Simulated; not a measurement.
# Cu7SnBaAs4, PBE: a self-consistent calculation at fixed positions

Program: an electronic-structure code (development build), plane waves with its own PAW datasets. The cell is a crystal's, with a point defect. It was generated, and needn't be a real material.

## Input

Lengths are in Å, energies in eV and positions fractional. Keys for the starting density, mixing and convergence are left out.

```yaml
crystal:
  lattice:
    - [-0.014088, -0.024705, 3.993492]
    - [5.24712, -5.293959, 2.01073]
    - [5.262138, 5.294888, -2.047839]
  atoms:
    - { symbol: Cu, position: [0.383131, 0.641984, 0.400956] }
    - { symbol: Cu, position: [0.96425, 0.621305, 0.652013] }
    - { symbol: Cu, position: [0.636235, 0.331598, 0.58548] }
    - { symbol: Cu, position: [0.95503, 0.40768, 0.346692] }
    - { symbol: Cu, position: [0.700513, 0.547258, 0.89033] }
    - { symbol: Cu, position: [0.182005, 0.118281, 0.554564] }
    - { symbol: Sn, position: [0.325786, 0.469867, 0.108964] }
    - { symbol: Cu, position: [0.831058, 0.885878, 0.466504] }
    - { symbol: Ba, position: [0.96424, 0.005729, 0.007886] }
    - { symbol: As, position: [0.436917, 0.799215, 0.682744] }
    - { symbol: As, position: [0.195931, 0.303743, 0.781109] }
    - { symbol: As, position: [0.571098, 0.179635, 0.363674] }
    - { symbol: As, position: [0.786507, 0.651689, 0.205283] }
kpoints:
  mp_grid: { grid: [5, 3, 3], shift: [0.5, 0.5, 0.0] }
magnetization:
  spin_polarized: false
scf:
  occupations: { method: fermi_dirac }
  lower_state_search: "off"
hamiltonian:
  pseudopotentials: { kind: paw }
  xc: pbe
basis:
  ecutwfc: 420
```

## Result

- Free energy: -77772.6984 eV per cell, -5982.5153 eV per atom (its zero depends on the PAW datasets)
- Energy extrapolated to zero smearing: -77772.6275 eV per cell
- Valence electrons: 217
- k-points at the start of the run: 23
- Spin: not polarised

Electrons near each atom are the smooth valence density's integral over a sphere (radii in Å: Cu 1.40, Sn 1.40, Ba 1.40, As 1.40). The spheres may overlap, only waves up to 11 Å⁻¹ are summed, and the values aren't ionic charges.

| Atom | Electrons |
|---|---|
| Cu 1 | 18.87 |
| Cu 2 | 18.81 |
| Cu 3 | 19.22 |
| Cu 4 | 19.01 |
| Cu 5 | 18.71 |
| Cu 6 | 18.98 |
| Sn 7 | 12.62 |
| Cu 8 | 18.70 |
| Ba 9 | 7.35 |
| As 10 | 14.38 |
| As 11 | 14.40 |
| As 12 | 14.71 |
| As 13 | 14.71 |

Long-wave Fourier components of the smooth valence density, as its integral over the cell times exp(-iG·r), in electrons:

| h k l | d, Å | Re | Im |
|---|---|---|---|
| 0 0 1 | 7.451 | -62.2 | 6.60 |
| 0 1 0 | 7.450 | -45.4 | 2.05 |
| 0 1 -1 | 5.282 | -17.9 | 1.70 |
| 0 1 1 | 5.255 | -14.4 | 9.37 |
| 1 1 -1 | 3.751 | -22.8 | -0.90 |
| 1 0 -1 | 3.742 | -13.1 | -1.67 |
| 0 0 2 | 3.725 | 8.75 | 4.24 |
| 0 2 0 | 3.725 | -3.51 | -14.9 |
| 1 1 0 | 3.724 | -14.3 | -12.8 |
| 1 0 0 | 3.720 | 3.74 | 17.2 |
| 0 1 -2 | 3.339 | 21.7 | 3.49 |
| 0 2 -1 | 3.339 | 31.8 | 9.99 |
| 0 1 2 | 3.325 | 29.7 | -13.6 |
| 0 2 1 | 3.325 | 23.7 | -13.3 |

This state isn't known to be the ground state.
